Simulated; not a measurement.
# MoI, PBE: a self-consistent calculation at fixed positions

Program: an electronic-structure code (development build), plane waves with its own PAW datasets. The cell is a known structure type with other elements put in, at an estimated volume. It was generated, and needn't be a real material.

## Input

Lengths are in Å, energies in eV and positions fractional. Keys for the starting density, mixing and convergence are left out.

```yaml
crystal:
  lattice:
    - [0.0, 3.05441797, 3.05441797]
    - [3.05441797, 0.0, 3.05441797]
    - [3.05441797, 3.05441797, 0.0]
  atoms:
    - { symbol: Mo, position: [0.25, 0.25, 0.25] }
    - { symbol: I, position: [0.0, 0.0, 0.0] }
kpoints:
  mp_grid: { grid: [5, 5, 5], shift: [0.0, 0.0, 0.0] }
magnetization:
  spin_polarized: false
scf:
  occupations: { method: fermi_dirac, width: 0.0214 }
  lower_state_search: "off"
hamiltonian:
  pseudopotentials: { kind: paw }
  xc: pbe
basis:
  ecutwfc: 420
```

## Result

- Free energy: -12466.0503 eV per cell, -6233.0251 eV per atom (its zero depends on the PAW datasets)
- Energy extrapolated to zero smearing: -12466.0472 eV per cell
- Valence electrons: 31
- k-points at the start of the run: 10
- Spin: not polarised

Electrons near each atom are the smooth valence density's integral over a sphere (radii in Å: Mo 1.40, I 1.40). The spheres may overlap, only waves up to 11 Å⁻¹ are summed, and the values aren't ionic charges.

| Atom | Electrons |
|---|---|
| Mo 1 | 12.69 |
| I 2 | 15.30 |

Long-wave Fourier components of the smooth valence density, as its integral over the cell times exp(-iG·r), in electrons:

| h k l | d, Å | Re | Im |
|---|---|---|---|
| 0 0 1 | 3.527 | 11.4 | -8.97 |
| 0 1 0 | 3.527 | 11.4 | -8.97 |
| 1 0 0 | 3.527 | 11.4 | -8.97 |
| 1 1 1 | 3.527 | 11.4 | 8.97 |
| 0 1 1 | 3.054 | 2.28 | 0.00 |
| 1 0 1 | 3.054 | 2.28 | 0.00 |
| 1 1 0 | 3.054 | 2.28 | 0.00 |
| 0 1 -1 | 2.160 | 12.2 | 0.00 |
| 1 0 -1 | 2.160 | 12.2 | 0.00 |
| 1 1 2 | 2.160 | 12.2 | 0.00 |
| 1 -1 0 | 2.160 | 12.2 | 0.00 |
| 1 2 1 | 2.160 | 12.2 | 0.00 |
| 2 1 1 | 2.160 | 12.2 | 0.00 |
| 0 1 2 | 1.842 | 5.72 | 3.75 |

This state isn't known to be the ground state.
